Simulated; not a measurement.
# O6V4, r2SCAN: a self-consistent calculation at fixed positions

Program: an electronic-structure code (development build), plane waves with its own PAW datasets. The cell is strained, with displaced atoms. It was generated, and needn't be a real material.

## Input

Lengths are in Å, energies in eV and positions fractional. Keys for the starting density, mixing and convergence are left out.

```yaml
crystal:
  lattice:
    - [4.19419755, 2.48802268, -0.02346289]
    - [4.24157745, -2.56948352, -0.02659868]
    - [5.49211797, -0.05568711, -4.57240647]
  atoms:
    - { symbol: O, position: [0.19704628, 0.48734552, 0.24964349], spin: 0.0 }
    - { symbol: O, position: [0.49355692, 0.84583695, 0.25349226], spin: 0.0 }
    - { symbol: O, position: [0.81019475, 0.50437666, 0.77487128], spin: 0.0 }
    - { symbol: O, position: [0.50611069, 0.20572462, 0.75751052], spin: 0.0 }
    - { symbol: O, position: [0.19736036, 0.84581402, 0.71568762], spin: 0.0 }
    - { symbol: O, position: [0.82106273, 0.20614306, 0.2378606], spin: 0.0 }
    - { symbol: V, position: [0.7639591, 0.8060654, 0.94249596], spin: 2.0 }
    - { symbol: V, position: [0.24919439, 0.27073074, 0.52590269], spin: 2.0 }
    - { symbol: V, position: [0.25667654, 0.22056834, 0.04887168], spin: 2.0 }
    - { symbol: V, position: [0.73741005, 0.80890596, 0.43173357], spin: 2.0 }
kpoints:
  mp_grid: { grid: [5, 5, 4], shift: [0.5, 0.5, 0.5] }
magnetization:
  spin_polarized: true
scf:
  occupations: { method: gaussian, width: 0.0277 }
hamiltonian:
  pseudopotentials: { kind: paw }
  xc: r2scan
basis:
  ecutwfc: 500
```

## Result

- Free energy: -15079.5278 eV per cell, -1507.9528 eV per atom (its zero depends on the PAW datasets)
- Energy extrapolated to zero smearing: -15079.5278 eV per cell
- Valence electrons: 88
- k-points at the start of the run: 50
- Spin: collinear
- Total spin moment of the cell: about 0.0 μB

Electrons near each atom are the smooth valence density's integral over a sphere (radii in Å: O 0.95, V 1.40). The spheres may overlap, only waves up to 11 Å⁻¹ are summed, and the values aren't ionic charges. The spin moments are the program's own, from other spheres that don't overlap.

| Atom | Electrons | Spin moment, μB |
|---|---|---|
| O 1 | 5.83 | -0.01 |
| O 2 | 5.85 | -0.02 |
| O 3 | 5.65 | -0.01 |
| O 4 | 5.94 | 0.01 |
| O 5 | 6.20 | -0.02 |
| O 6 | 6.30 | -0.01 |
| V 7 | 14.17 | 0.68 |
| V 8 | 14.42 | -0.69 |
| V 9 | 14.85 | -0.63 |
| V 10 | 14.01 | 0.66 |

Long-wave Fourier components of the smooth valence density, as the integral over the cell of the density times exp(-iG·r), in electrons:

| h k l | d, Å | Re | Im |
|---|---|---|---|
| 0 0 1 | 4.540 | 0.16 | -2.23 |
| 0 1 1 | 4.151 | 0.51 | -2.02 |
| 1 0 1 | 4.086 | -0.58 | 3.15 |
| 1 1 1 | 4.054 | -0.77 | 2.14 |
| 0 1 0 | 3.699 | 5.65 | -2.57 |
| 1 0 0 | 3.657 | -2.97 | -0.34 |
| 1 1 2 | 3.548 | -34.2 | -1.57 |
| 1 1 0 | 2.679 | -27.8 | 4.00 |
| 0 1 2 | 2.672 | -10.5 | -0.59 |
| 1 0 2 | 2.653 | -17.6 | -3.50 |
| 1 -1 0 | 2.528 | 16.5 | 3.35 |
| 1 2 2 | 2.477 | -5.49 | 1.58 |
| 2 1 2 | 2.437 | 1.50 | 1.30 |
| 0 1 -1 | 2.324 | 1.96 | 0.03 |

This state isn't known to be the ground state.
